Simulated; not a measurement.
# YbSn5Co, PBE: a self-consistent calculation at fixed positions

Program: an electronic-structure code (development build), plane waves with its own PAW datasets. The cell is a known structure type with other elements put in, then strained and with its atoms displaced. It was generated, and needn't be a real material.

## Input

Lengths are in Å, energies in eV and positions fractional. Keys for the starting density, mixing and convergence are left out.

```yaml
crystal:
  lattice:
    - [4.787766, 0.012789, -0.028698]
    - [0.012789, 4.716388, 0.005187]
    - [-0.046789, 0.008456, 7.632034]
  atoms:
    - { symbol: Yb, position: [0.989237, 0.003892, 0.994408] }
    - { symbol: Sn, position: [0.463397, 0.478718, 0.003434] }
    - { symbol: Sn, position: [0.496884, 0.952004, 0.319164] }
    - { symbol: Sn, position: [0.068501, 0.42516, 0.324498] }
    - { symbol: Sn, position: [0.430666, 0.005295, 0.651773] }
    - { symbol: Sn, position: [0.993119, 0.523406, 0.710712] }
    - { symbol: Co, position: [0.015841, 0.053923, 0.52227] }
kpoints:
  mp_grid: { grid: [4, 4, 3], shift: [0.5, 0.5, 0.5] }
magnetization:
  spin_polarized: false
scf:
  occupations: { method: fermi_dirac }
  lower_state_search: "off"
hamiltonian:
  pseudopotentials: { kind: paw }
  xc: pbe
basis:
  ecutwfc: 420
```

## Result

- Free energy: -49041.7097 eV per cell, -7005.9585 eV per atom (its zero depends on the PAW datasets)
- Energy extrapolated to zero smearing: -49041.6217 eV per cell
- Valence electrons: 111
- k-points at the start of the run: 24
- Spin: not polarised

Electrons near each atom are the smooth valence density's integral over a sphere (radii in Å: Yb 1.40, Sn 1.40, Co 1.39). The spheres may overlap, only waves up to 11 Å⁻¹ are summed, and the values aren't ionic charges.

| Atom | Electrons |
|---|---|
| Yb 1 | 22.02 |
| Sn 2 | 12.20 |
| Sn 3 | 12.31 |
| Sn 4 | 12.33 |
| Sn 5 | 12.49 |
| Sn 6 | 12.27 |
| Co 7 | 17.00 |

Long-wave Fourier components of the smooth valence density, as its integral over the cell times exp(-iG·r), in electrons:

| h k l | d, Å | Re | Im |
|---|---|---|---|
| 0 0 1 | 7.632 | -2.53 | 2.59 |
| 1 0 0 | 4.787 | 24.3 | -11.6 |
| 0 1 0 | 4.716 | 24.1 | -7.41 |
| 1 0 -1 | 4.078 | -1.34 | -1.44 |
| 1 0 1 | 4.034 | -2.89 | 10.9 |
| 0 1 1 | 4.016 | -9.69 | 4.19 |
| 0 1 -1 | 4.008 | -5.96 | 2.90 |
| 0 0 2 | 3.816 | 17.9 | -1.51 |
| 1 1 0 | 3.369 | 3.34 | -7.63 |
| 1 -1 0 | 3.351 | 8.37 | 9.34 |
| 1 1 -1 | 3.090 | 26.5 | 9.75 |
| 1 -1 -1 | 3.079 | 12.4 | -2.08 |
| 1 1 1 | 3.074 | 26.3 | 14.4 |
| 1 -1 1 | 3.057 | 36.3 | -1.98 |

This state isn't known to be the ground state.
